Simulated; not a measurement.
# OC2Si2H5, r2SCAN: a self-consistent calculation at fixed positions

Program: an electronic-structure code (development build), plane waves with its own PAW datasets. The system is an isolated atom, molecule or cluster in a periodic box.

## Input

Lengths are in Å, energies in eV and positions fractional. Keys for the starting density, mixing and convergence are left out.

```yaml
crystal:
  lattice:
    - [10.404969, 0.0, 0.0]
    - [0.0, 12.065848, 0.0]
    - [0.0, 0.0, 13.769807]
  atoms:
    - { symbol: O, position: [0.60197284, 0.560606527, 0.558622492] }
    - { symbol: C, position: [0.544588891, 0.582326928, 0.466663847] }
    - { symbol: Si, position: [0.530448605, 0.445455649, 0.399760038] }
    - { symbol: C, position: [0.504540739, 0.527185353, 0.622286862] }
    - { symbol: Si, position: [0.404189769, 0.489136489, 0.695973972], spin: 1.0 }
    - { symbol: H, position: [0.606427969, 0.637787746, 0.428290133] }
    - { symbol: H, position: [0.451191792, 0.619420282, 0.475493567] }
    - { symbol: H, position: [0.601832734, 0.362212254, 0.440526062] }
    - { symbol: H, position: [0.574562701, 0.470458604, 0.304026028] }
    - { symbol: H, position: [0.393572031, 0.418619742, 0.390223048] }
kpoints:
  mp_grid: { grid: [1, 1, 1], shift: [0.0, 0.0, 0.0] }
magnetization:
  spin_polarized: true
scf:
  occupations: { method: fermi_dirac, width: 0.0961 }
hamiltonian:
  pseudopotentials: { kind: paw }
  xc: r2scan
basis:
  ecutwfc: 500
```

## Result

- Free energy: -2422.7132 eV per cell, -242.2713 eV per atom (its zero depends on the PAW datasets)
- Energy extrapolated to zero smearing: -2422.7121 eV per cell
- Valence electrons: 27
- k-points at the start of the run: 1
- Spin: collinear
- Total spin moment of the cell: about 1.0 μB

Electrons near each atom are the smooth valence density's integral over a sphere (radii in Å: O 0.95, C 1.06, Si 1.40, H 0.66). The spheres may overlap, only waves up to 11 Å⁻¹ are summed, and the values aren't ionic charges. The spin moments are the program's own, from other spheres that don't overlap.

| Atom | Electrons | Spin moment, μB |
|---|---|---|
| O 1 | 5.91 | 0.14 |
| C 2 | 4.71 | 0.00 |
| Si 3 | 4.32 | 0.00 |
| C 4 | 4.32 | 0.14 |
| Si 5 | 3.89 | 0.03 |
| H 6 | 0.91 | 0.00 |
| H 7 | 0.90 | 0.00 |
| H 8 | 0.80 | 0.00 |
| H 9 | 0.77 | 0.00 |
| H 10 | 0.74 | 0.00 |

Long-wave Fourier components of the smooth valence density, as its integral over the cell times exp(-iG·r), in electrons:

| h k l | d, Å | Re | Im |
|---|---|---|---|
| 0 0 1 | 13.770 | -20.2 | 3.00 |
| 0 1 0 | 12.066 | -23.6 | 3.20 |
| 1 0 0 | 10.405 | -22.6 | 4.01 |
| 0 1 1 | 9.075 | 15.8 | -6.66 |
| 0 1 -1 | 9.075 | 19.0 | -0.18 |
| 1 0 1 | 8.302 | 18.6 | -6.81 |
| 1 0 -1 | 8.302 | 15.6 | -2.42 |
| 1 1 0 | 7.880 | 18.0 | -6.15 |
| 1 -1 0 | 7.880 | 21.6 | -0.47 |
| 0 0 2 | 6.885 | 7.56 | -1.90 |
| 1 1 1 | 6.839 | -13.1 | 8.80 |
| 1 1 -1 | 6.839 | -13.3 | 4.95 |
| 1 -1 1 | 6.839 | -19.0 | 3.84 |
| 1 -1 -1 | 6.839 | -13.6 | -2.03 |

This state isn't known to be the ground state.
